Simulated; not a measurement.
# La2Au2K2O6, PBE: a self-consistent calculation at fixed positions

Program: an electronic-structure code (development build), plane waves with its own PAW datasets. The cell is a known structure type with other elements put in, then strained and with its atoms displaced. It was generated, and needn't be a real material.

## Input

Lengths are in Å, energies in eV and positions fractional. Keys for the starting density, mixing and convergence are left out.

```yaml
crystal:
  lattice:
    - [-0.000473, 3.965072, -0.003717]
    - [6.612407, -1.983332, 0.004352]
    - [1.974516, 0.006448, -7.139405]
  atoms:
    - { symbol: La, position: [0.682357, 0.298601, 0.918325] }
    - { symbol: La, position: [0.345352, 0.679183, 0.068253] }
    - { symbol: Au, position: [0.985816, 0.015016, 0.219597] }
    - { symbol: Au, position: [0.001259, 0.995213, 0.787163] }
    - { symbol: K, position: [0.345985, 0.711032, 0.552765] }
    - { symbol: K, position: [0.635277, 0.253649, 0.422597] }
    - { symbol: O, position: [0.840498, 0.65196, 0.873753] }
    - { symbol: O, position: [0.142998, 0.32869, 0.127396] }
    - { symbol: O, position: [0.463073, 0.972513, 0.787798] }
    - { symbol: O, position: [0.491429, 0.994307, 0.206261] }
    - { symbol: O, position: [0.128306, 0.311504, 0.719152] }
    - { symbol: O, position: [0.829855, 0.696513, 0.270391] }
kpoints:
  mp_grid: { grid: [5, 3, 3], shift: [0.5, 0.5, 0.0] }
magnetization:
  spin_polarized: false
scf:
  occupations: { method: fermi_dirac }
  lower_state_search: "off"
hamiltonian:
  pseudopotentials: { kind: paw }
  xc: pbe
basis:
  ecutwfc: 420
```

## Result

- Free energy: -45283.4836 eV per cell, -3773.6236 eV per atom (its zero depends on the PAW datasets)
- Energy extrapolated to zero smearing: -45283.4468 eV per cell
- Valence electrons: 114
- k-points at the start of the run: 23
- Spin: not polarised

Electrons near each atom are the smooth valence density's integral over a sphere (radii in Å: La 1.40, Au 1.40, K 1.40, O 0.95). The spheres may overlap, only waves up to 11 Å⁻¹ are summed, and the values aren't ionic charges.

| Atom | Electrons |
|---|---|
| La 1 | 8.43 |
| La 2 | 8.38 |
| Au 3 | 18.42 |
| Au 4 | 18.37 |
| K 5 | 7.90 |
| K 6 | 7.90 |
| O 7 | 5.68 |
| O 8 | 5.74 |
| O 9 | 5.80 |
| O 10 | 5.78 |
| O 11 | 5.68 |
| O 12 | 5.64 |

Long-wave Fourier components of the smooth valence density, as its integral over the cell times exp(-iG·r), in electrons:

| h k l | d, Å | Re | Im |
|---|---|---|---|
| 0 0 1 | 7.140 | 17.9 | -0.61 |
| 0 1 0 | 6.374 | 26.6 | -0.76 |
| 0 1 1 | 5.544 | 4.63 | -1.12 |
| 0 1 -1 | 4.228 | 1.70 | 0.84 |
| 1 -1 0 | 3.787 | 11.0 | 4.02 |
| 1 0 0 | 3.785 | 16.4 | 0.84 |
| 0 0 2 | 3.570 | -28.3 | 1.89 |
| 0 1 2 | 3.543 | -28.7 | 2.96 |
| 1 0 1 | 3.462 | 11.6 | 2.69 |
| 1 -1 -1 | 3.458 | 4.78 | 1.55 |
| 0 2 1 | 3.250 | 2.76 | 2.09 |
| 1 -1 1 | 3.243 | 7.79 | -1.14 |
| 1 0 -1 | 3.238 | 4.12 | -0.46 |
| 0 2 0 | 3.187 | 5.60 | -3.06 |

This state isn't known to be the ground state.
